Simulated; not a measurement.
# ZrK2B2O6, a composed functional: a self-consistent calculation at fixed positions

Program: an electronic-structure code (development build), plane waves with its own PAW datasets. The cell is strained, with displaced atoms. It was generated, and needn't be a real material.

## Input

Lengths are in Å, energies in eV and positions fractional. Keys for the starting density, mixing and convergence are left out.

```yaml
crystal:
  lattice:
    - [2.748171, 4.520914, 0.019931]
    - [-2.409262, 4.325244, -0.017863]
    - [-0.071196, -2.9474, 5.744294]
  atoms:
    - { symbol: Zr, position: [0.007453, 0.992941, 0.98878] }
    - { symbol: K, position: [0.220543, 0.207611, 0.631358] }
    - { symbol: K, position: [0.772979, 0.824347, 0.349298] }
    - { symbol: B, position: [0.423951, 0.377817, 0.184179] }
    - { symbol: B, position: [0.590937, 0.574957, 0.756661] }
    - { symbol: O, position: [0.215791, 0.257768, 0.182876] }
    - { symbol: O, position: [0.705682, 0.252694, 0.201557] }
    - { symbol: O, position: [0.277802, 0.711496, 0.205039] }
    - { symbol: O, position: [0.290445, 0.769751, 0.785307] }
    - { symbol: O, position: [0.761212, 0.709522, 0.772297] }
    - { symbol: O, position: [0.738877, 0.29411, 0.7963] }
kpoints:
  mp_grid: { grid: [4, 4, 3], shift: [0.5, 0.0, 0.5] }
magnetization:
  spin_polarized: false
scf:
  occupations: { method: fermi_dirac }
  lower_state_search: "off"
hamiltonian:
  pseudopotentials: { kind: paw }
  xc:
    exchange: { pbe: { weight: 1.0, kappa: 1.196, mu: 0.1527 } }
    correlation: pbesol
basis:
  ecutwfc: 420
```

## Result

- Free energy: -10905.6762 eV per cell, -991.4251 eV per atom (its zero depends on the PAW datasets)
- Energy extrapolated to zero smearing: -10905.6762 eV per cell
- Valence electrons: 72
- k-points at the start of the run: 24
- Spin: not polarised

Electrons near each atom are the smooth valence density's integral over a sphere (radii in Å: Zr 1.40, K 1.40, B 1.15, O 0.95). The spheres may overlap, only waves up to 11 Å⁻¹ are summed, and the values aren't ionic charges.

| Atom | Electrons |
|---|---|
| Zr 1 | 11.05 |
| K 2 | 7.93 |
| K 3 | 7.93 |
| B 4 | 5.29 |
| B 5 | 5.79 |
| O 6 | 5.90 |
| O 7 | 6.01 |
| O 8 | 5.92 |
| O 9 | 5.89 |
| O 10 | 5.96 |
| O 11 | 6.05 |

Long-wave Fourier components of the smooth valence density, as the integral over the cell of the density times exp(-iG·r), in electrons:

| h k l | d, Å | Re | Im |
|---|---|---|---|
| 0 0 1 | 5.745 | 10.3 | 0.86 |
| 1 0 0 | 4.459 | 4.61 | -0.04 |
| 1 1 -1 | 4.276 | 5.12 | -0.75 |
| 0 1 0 | 4.165 | 5.93 | -0.58 |
| 1 0 -1 | 4.037 | 7.17 | -1.56 |
| 1 1 0 | 3.928 | 8.08 | -2.17 |
| 0 1 -1 | 3.870 | 6.19 | 0.28 |
| 1 0 1 | 3.165 | 1.90 | -0.35 |
| 1 1 -2 | 3.083 | 1.37 | -0.84 |
| 0 1 1 | 3.027 | -0.37 | -2.22 |
| 0 0 2 | 2.872 | -20.6 | -2.81 |
| 1 0 -2 | 2.742 | 22.4 | -3.53 |
| 1 1 1 | 2.716 | 21.8 | -0.38 |
| 0 1 -2 | 2.707 | 21.3 | -4.13 |

This state isn't known to be the ground state.
